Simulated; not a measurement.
# V2H, LDA: a self-consistent calculation at fixed positions

Program: an electronic-structure code (development build), plane waves with its own PAW datasets. The cell matches entry 2300580 of the Crystallography Open Database, at 1.035 times its volume per atom.

## Input

Lengths are in Å, energies in eV and positions fractional. Keys for the starting density, mixing and convergence are left out.

```yaml
crystal:
  lattice:
    - [2.25585988, 1.51739454, 0.0]
    - [2.25585988, -1.51739454, 0.0]
    - [0.4324271, 0.0, -4.49095169]
  atoms:
    - { symbol: V, position: [0.0, 0.0, 0.0] }
    - { symbol: V, position: [0.5, 0.5, 0.5] }
    - { symbol: H, position: [0.75, 0.75, 0.75] }
kpoints:
  mp_grid: { grid: [7, 7, 4], shift: [0.0, 0.0, 0.5] }
magnetization:
  spin_polarized: false
scf:
  occupations: { method: fermi_dirac }
hamiltonian:
  pseudopotentials: { kind: paw }
  xc: lda
basis:
  ecutwfc: 420
```

## Result

- Free energy: -5736.6890 eV per cell, -1912.2297 eV per atom (its zero depends on the PAW datasets)
- Energy extrapolated to zero smearing: -5736.6560 eV per cell
- Valence electrons: 27
- k-points at the start of the run: 56
- Spin: not polarised

Electrons near each atom are the smooth valence density's integral over a sphere (radii in Å: V 1.40, H 0.66). The spheres may overlap, only waves up to 11 Å⁻¹ are summed, and the values aren't ionic charges.

| Atom | Electrons |
|---|---|
| V 1 | 12.42 |
| V 2 | 12.42 |
| H 3 | 0.76 |

Long-wave Fourier components of the smooth valence density, as its integral over the cell times exp(-iG·r), in electrons:

| h k l | d, Å | Re | Im |
|---|---|---|---|
| 0 0 1 | 4.491 | 0.00 | 0.77 |
| 0 1 0 | 2.514 | 0.00 | 0.55 |
| 1 0 0 | 2.514 | 0.00 | 0.55 |
| 0 1 1 | 2.246 | 12.4 | 0.00 |
| 1 0 1 | 2.246 | 12.4 | 0.00 |
| 0 0 2 | 2.245 | 12.4 | 0.00 |
| 1 1 0 | 2.245 | 12.4 | 0.00 |
| 0 1 -1 | 2.146 | 12.7 | 0.00 |
| 1 0 -1 | 2.146 | 12.7 | 0.00 |
| 1 1 1 | 2.090 | 0.00 | -0.39 |
| 1 1 -1 | 1.936 | 0.00 | 0.38 |
| 0 1 2 | 1.721 | 0.00 | -0.31 |
| 1 0 2 | 1.721 | 0.00 | -0.31 |
| 1 1 2 | 1.670 | 9.16 | 0.00 |

This state isn't known to be the ground state.
